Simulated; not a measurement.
# S8Ho4Cu4, r2SCAN: a self-consistent calculation at fixed positions

Program: an electronic-structure code (development build), plane waves with its own PAW datasets. The cell matches entry 7221517 of the Crystallography Open Database, at 0.974 times its volume per atom.

## Input

Lengths are in Å, energies in eV and positions fractional. Keys for the starting density, mixing and convergence are left out.

```yaml
crystal:
  lattice:
    - [13.252516, 0.0, 0.0]
    - [0.0, 3.931481, 0.0]
    - [0.0, 0.0, 6.21247]
  atoms:
    - { symbol: S, position: [0.4617, 0.25, 0.76] }
    - { symbol: S, position: [0.0383, 0.75, 0.26] }
    - { symbol: S, position: [0.9617, 0.25, 0.74] }
    - { symbol: S, position: [0.5383, 0.75, 0.24] }
    - { symbol: Ho, position: [0.13474, 0.25, 0.49299] }
    - { symbol: Ho, position: [0.36526, 0.75, 0.99299] }
    - { symbol: Ho, position: [0.63474, 0.25, 0.00701] }
    - { symbol: Ho, position: [0.86526, 0.75, 0.50701] }
    - { symbol: Cu, position: [0.4469, 0.25, 0.389] }
    - { symbol: Cu, position: [0.0531, 0.75, 0.889] }
    - { symbol: Cu, position: [0.9469, 0.25, 0.111] }
    - { symbol: Cu, position: [0.5531, 0.75, 0.611] }
    - { symbol: S, position: [0.2931, 0.25, 0.2313] }
    - { symbol: S, position: [0.2069, 0.75, 0.7313] }
    - { symbol: S, position: [0.7931, 0.25, 0.2687] }
    - { symbol: S, position: [0.7069, 0.75, 0.7687] }
kpoints:
  mp_grid: { grid: [2, 5, 3], shift: [0.5, 0.0, 0.5] }
magnetization:
  spin_polarized: false
scf:
  occupations: { method: gaussian, width: 0.0425 }
hamiltonian:
  pseudopotentials: { kind: paw }
  xc: r2scan
basis:
  ecutwfc: 500
```

## Result

- Free energy: -79106.0408 eV per cell, -4944.1276 eV per atom (its zero depends on the PAW datasets)
- Energy extrapolated to zero smearing: -79105.9770 eV per cell
- Valence electrons: 208
- k-points at the start of the run: 15 (the crystal's symmetry wasn't imposed)
- Spin: not polarised

Electrons near each atom are the smooth valence density's integral over a sphere (radii in Å: S 1.32, Ho 1.40, Cu 1.40). The spheres may overlap, only waves up to 11 Å⁻¹ are summed, and the values aren't ionic charges.

| Atom | Electrons |
|---|---|
| S 1 | 5.50 |
| S 2 | 5.50 |
| S 3 | 5.50 |
| S 4 | 5.50 |
| Ho 5 | 18.91 |
| Ho 6 | 18.91 |
| Ho 7 | 18.91 |
| Ho 8 | 18.91 |
| Cu 9 | 18.61 |
| Cu 10 | 18.61 |
| Cu 11 | 18.61 |
| Cu 12 | 18.61 |
| S 13 | 5.51 |
| S 14 | 5.51 |
| S 15 | 5.51 |
| S 16 | 5.51 |

Long-wave Fourier components of the smooth valence density, as the integral over the cell of the density times exp(-iG·r), in electrons:

| h k l | d, Å | Re | Im |
|---|---|---|---|
| 2 0 0 | 6.626 | 47.2 | 0.00 |
| 1 0 1 | 5.625 | 1.09 | 0.00 |
| 1 0 -1 | 5.625 | 1.09 | 0.00 |
| 2 0 1 | 4.532 | 24.6 | 0.00 |
| 2 0 -1 | 4.532 | -24.6 | 0.00 |
| 3 0 1 | 3.600 | 75.9 | 0.00 |
| 3 0 -1 | 3.600 | 75.9 | 0.00 |
| 2 1 0 | 3.381 | -7.35 | 0.00 |
| 2 -1 0 | 3.381 | 7.35 | 0.00 |
| 0 1 1 | 3.322 | -41.5 | 0.00 |
| 0 1 -1 | 3.322 | 41.5 | 0.00 |
| 4 0 0 | 3.313 | -28.8 | 0.00 |
| 1 1 1 | 3.222 | 55.8 | 0.00 |
| 1 1 -1 | 3.222 | 55.8 | 0.00 |

This state isn't known to be the ground state. Spin polarisation was switched off, and a magnetic state may lie much lower.
